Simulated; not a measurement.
# Cl4NiZr2, r2SCAN: a self-consistent calculation at fixed positions

Program: an electronic-structure code (development build), plane waves with its own PAW datasets. The cell is a known structure type with other elements put in, at an estimated volume. It was generated, and needn't be a real material.

## Input

Lengths are in Å, energies in eV and positions fractional. Keys for the starting density, mixing and convergence are left out.

```yaml
crystal:
  lattice:
    - [6.53427515, 0.0, 0.0]
    - [0.0, 6.53427515, 0.0]
    - [0.0, 0.0, 3.85786501]
  atoms:
    - { symbol: Cl, position: [0.2323, 0.2323, 0.0] }
    - { symbol: Cl, position: [0.7677, 0.2323, 0.0] }
    - { symbol: Cl, position: [0.7677, 0.7677, 0.0] }
    - { symbol: Cl, position: [0.2323, 0.7677, 0.0] }
    - { symbol: Ni, position: [0.0, 0.0, 0.0] }
    - { symbol: Zr, position: [0.0, 0.5, 0.5] }
    - { symbol: Zr, position: [0.5, 0.0, 0.5] }
kpoints:
  mp_grid: { grid: [3, 3, 5], shift: [0.0, 0.0, 0.5] }
magnetization:
  spin_polarized: false
scf:
  occupations: { method: fermi_dirac }
  lower_state_search: "off"
hamiltonian:
  pseudopotentials: { kind: paw }
  xc: r2scan
basis:
  ecutwfc: 500
```

## Result

- Free energy: -18571.9705 eV per cell, -2653.1386 eV per atom (its zero depends on the PAW datasets)
- Energy extrapolated to zero smearing: -18571.7845 eV per cell
- Valence electrons: 70
- k-points at the start of the run: 9
- Spin: not polarised

Electrons near each atom are the smooth valence density's integral over a sphere (radii in Å: Cl 1.28, Ni 1.38, Zr 1.40). The spheres may overlap, only waves up to 11 Å⁻¹ are summed, and the values aren't ionic charges.

| Atom | Electrons |
|---|---|
| Cl 1 | 6.33 |
| Cl 2 | 6.33 |
| Cl 3 | 6.33 |
| Cl 4 | 6.33 |
| Ni 5 | 18.23 |
| Zr 6 | 9.76 |
| Zr 7 | 9.76 |

Long-wave Fourier components of the smooth valence density, as its integral over the cell times exp(-iG·r), in electrons:

| h k l | d, Å | Re | Im |
|---|---|---|---|
| 0 1 0 | 6.534 | 19.5 | 0.00 |
| 1 0 0 | 6.534 | 19.5 | 0.00 |
| 1 1 0 | 4.620 | -0.70 | 0.00 |
| 1 -1 0 | 4.620 | -0.70 | 0.00 |
| 0 0 1 | 3.858 | 18.6 | 0.00 |
| 0 1 1 | 3.322 | 16.0 | 0.00 |
| 0 1 -1 | 3.322 | 16.0 | 0.00 |
| 1 0 1 | 3.322 | 16.0 | 0.00 |
| 1 0 -1 | 3.322 | 16.0 | 0.00 |
| 0 2 0 | 3.267 | 12.1 | 0.00 |
| 2 0 0 | 3.267 | 12.1 | 0.00 |
| 1 1 1 | 2.961 | 25.2 | 0.00 |
| 1 1 -1 | 2.961 | 25.2 | 0.00 |
| 1 -1 1 | 2.961 | 25.2 | 0.00 |

This state isn't known to be the ground state.
